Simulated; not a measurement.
# OF2, PBE: a self-consistent calculation at fixed positions

Program: an electronic-structure code (development build), plane waves with its own PAW datasets. The system is an isolated atom, molecule or cluster in a periodic box.

## Input

Lengths are in Å, energies in eV and positions fractional. Keys for the starting density, mixing and convergence are left out.

```yaml
crystal:
  lattice:
    - [13.935073, 0.0, 0.0]
    - [0.0, 13.935073, 0.0]
    - [0.0, 0.0, 13.935073]
  atoms:
    - { symbol: O, position: [0.5, 0.5, 0.5] }
    - { symbol: F, position: [0.5, 0.5, 0.591740239] }
    - { symbol: F, position: [0.5, 0.5, 0.408259761] }
kpoints:
  mp_grid: { grid: [1, 1, 1], shift: [0.0, 0.0, 0.0] }
magnetization:
  spin_polarized: false
scf:
  occupations: { method: fermi_dirac }
  lower_state_search: "off"
hamiltonian:
  pseudopotentials: { kind: paw }
  xc: pbe
basis:
  ecutwfc: 420
```

## Result

- Free energy: -2170.1284 eV per cell, -723.3761 eV per atom (its zero depends on the PAW datasets)
- Energy extrapolated to zero smearing: -2169.9385 eV per cell
- Valence electrons: 20
- k-points at the start of the run: 1
- Spin: not polarised

Electrons near each atom are the smooth valence density's integral over a sphere (radii in Å: O 0.95, F 0.96). The spheres may overlap, only waves up to 11 Å⁻¹ are summed, and the values aren't ionic charges.

| Atom | Electrons |
|---|---|
| O 1 | 6.28 |
| F 2 | 6.90 |
| F 3 | 6.90 |

Long-wave Fourier components of the smooth valence density, as its integral over the cell times exp(-iG·r), in electrons:

| h k l | d, Å | Re | Im |
|---|---|---|---|
| 0 0 1 | 13.935 | -17.4 | 0.00 |
| 0 1 0 | 13.935 | -19.7 | 0.00 |
| 1 0 0 | 13.935 | -19.7 | 0.00 |
| 0 1 1 | 9.854 | 17.2 | 0.00 |
| 0 1 -1 | 9.854 | 17.2 | 0.00 |
| 1 0 1 | 9.854 | 17.2 | 0.00 |
| 1 0 -1 | 9.854 | 17.2 | 0.00 |
| 1 1 0 | 9.854 | 19.4 | 0.00 |
| 1 -1 0 | 9.854 | 19.4 | 0.00 |
| 1 1 1 | 8.045 | -16.9 | 0.00 |
| 1 1 -1 | 8.045 | -16.9 | 0.00 |
| 1 -1 1 | 8.045 | -16.9 | 0.00 |
| 1 -1 -1 | 8.045 | -16.9 | 0.00 |
| 0 0 2 | 6.968 | 10.9 | 0.00 |

This state isn't known to be the ground state.
